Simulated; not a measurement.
# Ru2TmSi2, r2SCAN: a self-consistent calculation at fixed positions

Program: an electronic-structure code (development build), plane waves with its own PAW datasets. The cell is a known structure type with other elements put in, at an estimated volume. It was generated, and needn't be a real material.

## Input

Lengths are in Å, energies in eV and positions fractional. Keys for the starting density, mixing and convergence are left out.

```yaml
crystal:
  lattice:
    - [0.0, 4.110927, 0.0]
    - [4.110927, 0.0, 0.0]
    - [2.055463, 2.055463, -4.867996]
  atoms:
    - { symbol: Ru, position: [0.75, 0.25, 0.5] }
    - { symbol: Ru, position: [0.25, 0.75, 0.5] }
    - { symbol: Tm, position: [0.0, 0.0, 0.0] }
    - { symbol: Si, position: [0.38, 0.38, 0.24] }
    - { symbol: Si, position: [0.62, 0.62, 0.76] }
kpoints:
  mp_grid: { grid: [5, 5, 4], shift: [0.5, 0.5, 0.5] }
magnetization:
  spin_polarized: false
scf:
  occupations: { method: fermi_dirac }
  lower_state_search: standard
hamiltonian:
  pseudopotentials: { kind: paw }
  xc: r2scan
basis:
  ecutwfc: 500
```

## Result

- Free energy: -25985.7322 eV per cell, -5197.1464 eV per atom (its zero depends on the PAW datasets)
- Energy extrapolated to zero smearing: -25985.5401 eV per cell
- Valence electrons: 63
- k-points at the start of the run: 50 (the crystal's symmetry wasn't imposed)
- Spin: not polarised

Electrons near each atom are the smooth valence density's integral over a sphere (radii in Å: Ru 1.40, Tm 1.40, Si 1.40). The spheres may overlap, only waves up to 11 Å⁻¹ are summed, and the values aren't ionic charges.

| Atom | Electrons |
|---|---|
| Ru 1 | 15.43 |
| Ru 2 | 15.43 |
| Tm 3 | 20.83 |
| Si 4 | 4.00 |
| Si 5 | 4.00 |

Long-wave Fourier components of the smooth valence density, as its integral over the cell times exp(-iG·r), in electrons:

| h k l | d, Å | Re | Im |
|---|---|---|---|
| 0 0 1 | 4.868 | -6.57 | 0.00 |
| 0 1 0 | 3.787 | 15.1 | 0.00 |
| 1 0 0 | 3.787 | 15.1 | 0.00 |
| 0 1 1 | 3.787 | 15.1 | 0.00 |
| 1 0 1 | 3.787 | 15.1 | 0.00 |
| 1 -1 0 | 2.907 | -1.34 | 0.00 |
| 1 1 1 | 2.907 | -1.34 | 0.00 |
| 0 1 -1 | 2.547 | 15.0 | 0.00 |
| 1 0 -1 | 2.547 | 15.0 | 0.00 |
| 0 1 2 | 2.547 | 15.0 | 0.00 |
| 1 0 2 | 2.547 | 15.0 | 0.00 |
| 1 1 0 | 2.496 | 29.9 | 0.00 |
| 1 -1 1 | 2.496 | 29.9 | 0.00 |
| 1 -1 -1 | 2.496 | 29.9 | 0.00 |

This state isn't known to be the ground state.
